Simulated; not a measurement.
# La3P3AlLi2Pt, a composed functional: a self-consistent calculation at fixed positions

Program: an electronic-structure code (development build), plane waves with its own PAW datasets. The cell is a stack of two films. It was generated, and needn't be a real material.

## Input

Lengths are in Å, energies in eV and positions fractional. Keys for the starting density, mixing and convergence are left out.

```yaml
crystal:
  lattice:
    - [4.235664, 0.009638, -0.061074]
    - [2.126179, 3.663397, -0.037857]
    - [-0.208442, -0.028845, 14.496808]
  atoms:
    - { symbol: La, position: [0.866283, 0.435625, 0.048735] }
    - { symbol: La, position: [0.192272, 0.778681, 0.306385] }
    - { symbol: La, position: [0.467515, 0.113657, 0.539861] }
    - { symbol: P, position: [0.60782, 0.053305, 0.181601] }
    - { symbol: P, position: [0.772269, 0.495247, 0.427369] }
    - { symbol: P, position: [0.225292, 0.769525, 0.63947] }
    - { symbol: Al, position: [0.575808, 0.063535, 0.958027] }
    - { symbol: Li, position: [0.88167, 0.47497, 0.855025] }
    - { symbol: Li, position: [0.556958, 0.183325, 0.800156] }
    - { symbol: Pt, position: [0.2061, 0.776424, 0.898123] }
kpoints:
  mp_grid: { grid: [5, 5, 2], shift: [0.0, 0.5, 0.0] }
magnetization:
  spin_polarized: false
scf:
  occupations: { method: gaussian, width: 0.1185 }
  lower_state_search: "off"
hamiltonian:
  pseudopotentials: { kind: paw }
  xc:
    exchange: { pbe: { weight: 1.0, kappa: 1.295, mu: 0.2754 } }
    correlation: pbe
basis:
  ecutwfc: 420
```

## Result

- Free energy: -34848.3639 eV per cell, -3484.8364 eV per atom (its zero depends on the PAW datasets)
- Energy extrapolated to zero smearing: -34848.3421 eV per cell
- Valence electrons: 75
- k-points at the start of the run: 26
- Spin: not polarised

Electrons near each atom are the smooth valence density's integral over a sphere (radii in Å: La 1.40, P 1.39, Al 1.40, Li 1.40, Pt 1.40). The spheres may overlap, only waves up to 11 Å⁻¹ are summed, and the values aren't ionic charges.

| Atom | Electrons |
|---|---|
| La 1 | 8.39 |
| La 2 | 8.24 |
| La 3 | 8.34 |
| P 4 | 4.48 |
| P 5 | 4.64 |
| P 6 | 4.40 |
| Al 7 | 2.58 |
| Li 8 | 3.23 |
| Li 9 | 2.79 |
| Pt 10 | 17.12 |

Long-wave Fourier components of the smooth valence density, as its integral over the cell times exp(-iG·r), in electrons:

| h k l | d, Å | Re | Im |
|---|---|---|---|
| 0 0 1 | 14.492 | 10.3 | 3.17 |
| 0 0 2 | 7.246 | 11.4 | 13.3 |
| 0 0 3 | 4.831 | -3.58 | 16.6 |
| 1 1 0 | 3.672 | 10.4 | 0.72 |
| 0 1 0 | 3.659 | 2.01 | 11.3 |
| 1 0 0 | 3.658 | 1.12 | -9.96 |
| 0 0 4 | 3.623 | -9.41 | -3.60 |
| 1 1 -1 | 3.583 | 9.83 | -6.88 |
| 1 0 -1 | 3.566 | 1.81 | -0.89 |
| 0 1 -1 | 3.550 | -1.10 | 5.12 |
| 0 1 1 | 3.544 | -6.97 | 7.80 |
| 1 1 1 | 3.537 | 5.60 | 1.13 |
| 1 0 1 | 3.527 | 15.1 | -2.64 |
| 1 1 -2 | 3.312 | -4.85 | -19.4 |

This state isn't known to be the ground state.
